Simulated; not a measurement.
# S8Mo6Yb, r2SCAN: a self-consistent calculation at fixed positions

Program: an electronic-structure code (development build), plane waves with its own PAW datasets. The cell is a crystal's, with a point defect. It was generated, and needn't be a real material.

## Input

Lengths are in Å, energies in eV and positions fractional. Keys for the starting density, mixing and convergence are left out.

```yaml
crystal:
  lattice:
    - [6.6055, -0.071497, -0.034964]
    - [0.000671, 6.622196, 0.031533]
    - [0.036432, 0.102708, 6.503542]
  atoms:
    - { symbol: S, position: [0.232406, 0.242218, 0.230341] }
    - { symbol: S, position: [0.744763, 0.766141, 0.764121] }
    - { symbol: Mo, position: [0.382967, 0.115828, 0.738772] }
    - { symbol: S, position: [0.739325, 0.36493, 0.129438] }
    - { symbol: S, position: [0.123191, 0.764525, 0.35908] }
    - { symbol: S, position: [0.642711, 0.888556, 0.264488] }
    - { symbol: S, position: [0.258604, 0.620062, 0.856769] }
    - { symbol: S, position: [0.883735, 0.236483, 0.618019] }
    - { symbol: Mo, position: [0.221825, 0.402207, 0.562542] }
    - { symbol: Mo, position: [0.562583, 0.221665, 0.40885] }
    - { symbol: Mo, position: [0.42217, 0.554671, 0.219016] }
    - { symbol: Mo, position: [0.780222, 0.580076, 0.447308] }
    - { symbol: S, position: [0.440232, 0.763803, 0.586724] }
    - { symbol: Mo, position: [0.583858, 0.449381, 0.782581] }
    - { symbol: Yb, position: [0.997023, 0.992396, 0.999071] }
kpoints:
  mp_grid: { grid: [3, 3, 3], shift: [0.0, 0.5, 0.0] }
magnetization:
  spin_polarized: false
scf:
  occupations: { method: gaussian, width: 0.2996 }
  lower_state_search: standard
hamiltonian:
  pseudopotentials: { kind: paw }
  xc: r2scan
basis:
  ecutwfc: 500
```

## Result

- Free energy: -50862.2124 eV per cell, -3390.8142 eV per atom (its zero depends on the PAW datasets)
- Energy extrapolated to zero smearing: -50861.9977 eV per cell
- Valence electrons: 156
- k-points at the start of the run: 14
- Spin: not polarised

Electrons near each atom are the smooth valence density's integral over a sphere (radii in Å: S 1.32, Mo 1.40, Yb 1.40). The spheres may overlap, only waves up to 11 Å⁻¹ are summed, and the values aren't ionic charges.

| Atom | Electrons |
|---|---|
| S 1 | 5.55 |
| S 2 | 5.59 |
| Mo 3 | 12.77 |
| S 4 | 5.56 |
| S 5 | 5.35 |
| S 6 | 5.45 |
| S 7 | 5.49 |
| S 8 | 5.42 |
| Mo 9 | 12.91 |
| Mo 10 | 12.96 |
| Mo 11 | 12.69 |
| Mo 12 | 12.73 |
| S 13 | 5.48 |
| Mo 14 | 12.90 |
| Yb 15 | 21.98 |

Long-wave Fourier components of the smooth valence density, as the integral over the cell of the density times exp(-iG·r), in electrons:

| h k l | d, Å | Re | Im |
|---|---|---|---|
| 0 1 0 | 6.620 | -11.8 | -12.1 |
| 1 0 0 | 6.606 | -16.0 | -0.70 |
| 0 0 1 | 6.503 | -11.3 | 3.61 |
| 1 -1 0 | 4.702 | 31.2 | -11.8 |
| 0 1 1 | 4.688 | 31.7 | 10.7 |
| 1 1 0 | 4.651 | 19.3 | 7.17 |
| 1 0 1 | 4.635 | 24.9 | -3.96 |
| 1 0 -1 | 4.633 | 16.1 | 0.74 |
| 0 1 -1 | 4.592 | 19.5 | 3.99 |
| 1 -1 -1 | 3.836 | 14.4 | 2.32 |
| 1 1 1 | 3.810 | 36.3 | -10.4 |
| 1 -1 1 | 3.784 | 26.8 | 6.07 |
| 1 1 -1 | 3.757 | 26.5 | 4.72 |
| 0 2 0 | 3.310 | 16.3 | -5.08 |

This state isn't known to be the ground state.
